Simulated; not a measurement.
# NiF2O2H4, r2SCAN: a self-consistent calculation at fixed positions

Program: an electronic-structure code (development build), plane waves with its own PAW datasets. The cell is a known structure type with other elements put in, at an estimated volume. It was generated, and needn't be a real material.

## Input

Lengths are in Å, energies in eV and positions fractional. Keys for the starting density, mixing and convergence are left out.

```yaml
crystal:
  lattice:
    - [3.24160162, 3.75094025, 0.0]
    - [3.24160162, -3.75094025, 0.0]
    - [0.49861645, 0.0, -3.16243289]
  atoms:
    - { symbol: Ni, position: [0.0, 0.0, 0.0], spin: 2.0 }
    - { symbol: F, position: [0.2441, 0.2441, 0.4297] }
    - { symbol: F, position: [0.7559, 0.7559, 0.5703] }
    - { symbol: O, position: [0.2363, 0.7637, 0.0] }
    - { symbol: O, position: [0.7637, 0.2363, 0.0] }
    - { symbol: H, position: [0.390414, 0.770499, 0.852232] }
    - { symbol: H, position: [0.229501, 0.609586, 0.147768] }
    - { symbol: H, position: [0.609586, 0.229501, 0.147768] }
    - { symbol: H, position: [0.770499, 0.390414, 0.852232] }
kpoints:
  mp_grid: { grid: [4, 4, 6], shift: [0.5, 0.5, 0.0] }
magnetization:
  spin_polarized: true
scf:
  occupations: { method: fermi_dirac }
hamiltonian:
  pseudopotentials: { kind: paw }
  xc: r2scan
basis:
  ecutwfc: 500
```

## Result

- Free energy: -8664.6989 eV per cell, -962.7443 eV per atom (its zero depends on the PAW datasets)
- Energy extrapolated to zero smearing: -8664.6989 eV per cell
- Valence electrons: 48
- k-points at the start of the run: 32
- Spin: collinear
- Total spin moment of the cell: about 2.0 μB

Electrons near each atom are the smooth valence density's integral over a sphere (radii in Å: Ni 1.38, F 0.96, O 0.95, H 0.66). The spheres may overlap, only waves up to 11 Å⁻¹ are summed, and the values aren't ionic charges. The spin moments are the program's own, from other spheres that don't overlap.

| Atom | Electrons | Spin moment, μB |
|---|---|---|
| Ni 1 | 17.96 | 1.61 |
| F 2 | 6.70 | 0.09 |
| F 3 | 6.70 | 0.09 |
| O 4 | 6.34 | 0.01 |
| O 5 | 6.34 | 0.01 |
| H 6 | 1.41 | 0.00 |
| H 7 | 1.41 | 0.00 |
| H 8 | 1.41 | 0.00 |
| H 9 | 1.41 | 0.00 |

Long-wave Fourier components of the smooth valence density, as its integral over the cell times exp(-iG·r), in electrons:

| h k l | d, Å | Re | Im |
|---|---|---|---|
| 0 1 0 | 4.871 | 16.2 | 0.00 |
| 1 0 0 | 4.871 | 16.2 | 0.00 |
| 1 -1 0 | 3.751 | 15.0 | 0.00 |
| 1 1 0 | 3.202 | 13.0 | 0.00 |
| 0 0 1 | 3.162 | 14.1 | 0.00 |
| 0 1 1 | 2.809 | 8.23 | 0.00 |
| 1 0 1 | 2.809 | 8.23 | 0.00 |
| 0 1 -1 | 2.520 | 16.8 | 0.00 |
| 1 0 -1 | 2.520 | 16.8 | 0.00 |
| 1 1 1 | 2.449 | 29.8 | 0.00 |
| 0 2 0 | 2.435 | -5.97 | 0.00 |
| 2 0 0 | 2.435 | -5.97 | 0.00 |
| 1 -1 1 | 2.418 | -5.08 | 0.00 |
| 1 -1 -1 | 2.418 | -5.08 | 0.00 |

This state isn't known to be the ground state.
